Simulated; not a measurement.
# Dy4N4, PBEsol: a self-consistent calculation at fixed positions

Program: an electronic-structure code (development build), plane waves with its own PAW datasets. The cell is strained, with displaced atoms. It was generated, and needn't be a real material.

## Input

Lengths are in Å, energies in eV and positions fractional. Keys for the starting density, mixing and convergence are left out.

```yaml
crystal:
  lattice:
    - [-2.496968, -0.029519, 2.519858]
    - [2.454181, -4.932114, 2.536109]
    - [2.544639, 4.963534, 2.508492]
  atoms:
    - { symbol: Dy, position: [0.980196, 0.022726, 0.010389] }
    - { symbol: Dy, position: [0.039808, 0.5067, 0.468937] }
    - { symbol: Dy, position: [0.506028, 0.001716, 0.470527] }
    - { symbol: Dy, position: [0.473523, 0.516471, 0.989542] }
    - { symbol: "N", position: [0.977024, 0.224664, 0.725352] }
    - { symbol: "N", position: [0.002798, 0.747889, 0.241341] }
    - { symbol: "N", position: [0.507548, 0.241524, 0.267897] }
    - { symbol: "N", position: [0.494155, 0.72087, 0.706556] }
kpoints:
  mp_grid: { grid: [5, 3, 3], shift: [0.0, 0.0, 0.5] }
magnetization:
  spin_polarized: false
scf:
  occupations: { method: fermi_dirac }
  lower_state_search: "off"
hamiltonian:
  pseudopotentials: { kind: paw }
  xc: pbesol
basis:
  ecutwfc: 420
```

## Result

- Free energy: -43496.8537 eV per cell, -5437.1067 eV per atom (its zero depends on the PAW datasets)
- Energy extrapolated to zero smearing: -43495.5071 eV per cell
- Valence electrons: 100
- k-points at the start of the run: 23
- Spin: not polarised

Electrons near each atom are the smooth valence density's integral over a sphere (radii in Å: Dy 1.40, N 1.02). The spheres may overlap, only waves up to 11 Å⁻¹ are summed, and the values aren't ionic charges.

| Atom | Electrons |
|---|---|
| Dy 1 | 17.94 |
| Dy 2 | 18.05 |
| Dy 3 | 18.07 |
| Dy 4 | 17.92 |
| N 5 | 4.64 |
| N 6 | 4.76 |
| N 7 | 4.79 |
| N 8 | 4.67 |

Long-wave Fourier components of the smooth valence density, as its integral over the cell times exp(-iG·r), in electrons:

| h k l | d, Å | Re | Im |
|---|---|---|---|
| 0 0 1 | 5.794 | -1.74 | -6.68 |
| 0 1 0 | 5.745 | 0.01 | -0.14 |
| 0 1 -1 | 4.947 | -0.04 | 1.34 |
| 0 1 1 | 3.551 | -0.03 | -2.70 |
| 1 0 0 | 3.547 | -0.37 | -3.00 |
| 1 1 0 | 3.042 | 2.39 | 5.16 |
| 1 0 -1 | 3.028 | 2.05 | 3.70 |
| 1 0 1 | 3.022 | 0.94 | 0.36 |
| 0 1 -2 | 3.002 | -1.45 | 3.47 |
| 1 -1 0 | 2.995 | -0.52 | 9.61 |
| 0 2 -1 | 2.981 | -0.20 | -0.12 |
| 1 1 -1 | 2.906 | 34.2 | -8.65 |
| 0 0 2 | 2.897 | 34.6 | 6.78 |
| 0 2 0 | 2.872 | 35.3 | -9.98 |

This state isn't known to be the ground state.
